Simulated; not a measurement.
# Cr2K2P4S14, r2SCAN: a self-consistent calculation at fixed positions

Program: an electronic-structure code (development build), plane waves with its own PAW datasets. The cell is strained, with displaced atoms. It was generated, and needn't be a real material.

## Input

Lengths are in Å, energies in eV and positions fractional. Keys for the starting density, mixing and convergence are left out.

```yaml
crystal:
  lattice:
    - [4.178143, 4.707595, 8.3e-05]
    - [4.187151, -4.715597, 0.003769]
    - [1.714527, 0.003157, -12.264924]
  atoms:
    - { symbol: Cr, position: [0.524409, 0.512963, 0.985423] }
    - { symbol: Cr, position: [0.483117, 0.512489, 0.494066] }
    - { symbol: K, position: [0.084631, 0.898428, 0.252402] }
    - { symbol: K, position: [0.104655, 0.905022, 0.747885] }
    - { symbol: P, position: [0.033938, 0.349456, 0.466531] }
    - { symbol: P, position: [0.046946, 0.351642, 0.973726] }
    - { symbol: P, position: [0.630806, 0.945708, 0.044056] }
    - { symbol: P, position: [0.624388, 0.965256, 0.542172] }
    - { symbol: S, position: [0.807136, 0.460491, 0.386488] }
    - { symbol: S, position: [0.818806, 0.479349, 0.890071] }
    - { symbol: S, position: [0.536967, 0.185413, 0.110311] }
    - { symbol: S, position: [0.528729, 0.217221, 0.605888] }
    - { symbol: S, position: [0.51072, 0.837118, 0.399255] }
    - { symbol: S, position: [0.508854, 0.836015, 0.913285] }
    - { symbol: S, position: [0.158451, 0.488734, 0.083889] }
    - { symbol: S, position: [0.130193, 0.491561, 0.593746] }
    - { symbol: S, position: [0.327679, 0.370111, 0.346447] }
    - { symbol: S, position: [0.322521, 0.376324, 0.860512] }
    - { symbol: S, position: [0.648932, 0.670674, 0.146322] }
    - { symbol: S, position: [0.633836, 0.694701, 0.631952] }
    - { symbol: S, position: [0.98503, 0.016277, 0.996392] }
    - { symbol: S, position: [0.988457, 0.031644, 0.488936] }
kpoints:
  mp_grid: { grid: [3, 3, 2], shift: [0.5, 0.0, 0.0] }
magnetization:
  spin_polarized: false
scf:
  occupations: { method: fermi_dirac }
  lower_state_search: "off"
hamiltonian:
  pseudopotentials: { kind: paw }
  xc: r2scan
basis:
  ecutwfc: 500
```

## Result

- Free energy: -25577.8178 eV per cell, -1162.6281 eV per atom (its zero depends on the PAW datasets)
- Energy extrapolated to zero smearing: -25577.5670 eV per cell
- Valence electrons: 150
- k-points at the start of the run: 10
- Spin: not polarised

Electrons near each atom are the smooth valence density's integral over a sphere (radii in Å: Cr 1.40, K 1.40, P 1.39, S 1.32). The spheres may overlap, only waves up to 11 Å⁻¹ are summed, and the values aren't ionic charges.

| Atom | Electrons |
|---|---|
| Cr 1 | 13.93 |
| Cr 2 | 13.75 |
| K 3 | 7.81 |
| K 4 | 7.80 |
| P 5 | 5.71 |
| P 6 | 5.88 |
| P 7 | 5.67 |
| P 8 | 5.46 |
| S 9 | 5.57 |
| S 10 | 5.60 |
| S 11 | 5.61 |
| S 12 | 5.60 |
| S 13 | 5.41 |
| S 14 | 5.63 |
| S 15 | 5.74 |
| S 16 | 5.52 |
| S 17 | 5.31 |
| S 18 | 5.48 |
| S 19 | 5.43 |
| S 20 | 5.59 |
| S 21 | 5.50 |
| S 22 | 5.57 |

Long-wave Fourier components of the smooth valence density, as the integral over the cell of the density times exp(-iG·r), in electrons:

| h k l | d, Å | Re | Im |
|---|---|---|---|
| 0 0 1 | 12.266 | 0.20 | -0.80 |
| 0 1 0 | 6.228 | -22.7 | 3.68 |
| 1 0 0 | 6.216 | -20.9 | -0.64 |
| 0 0 2 | 6.133 | 40.5 | 3.23 |
| 0 1 1 | 5.800 | -0.51 | -0.03 |
| 1 0 1 | 5.793 | 1.27 | 1.95 |
| 0 1 -1 | 5.336 | -0.20 | 1.91 |
| 1 0 -1 | 5.326 | -1.12 | 2.65 |
| 1 -1 0 | 4.712 | 29.4 | 6.75 |
| 0 1 2 | 4.615 | -21.9 | -17.3 |
| 1 0 2 | 4.612 | -19.9 | 13.3 |
| 1 -1 1 | 4.399 | 0.99 | -2.50 |
| 1 -1 -1 | 4.397 | 0.30 | -1.80 |
| 0 1 -2 | 4.160 | -26.1 | -1.27 |

This state isn't known to be the ground state. Spin polarisation was switched off, and a magnetic state may lie much lower.
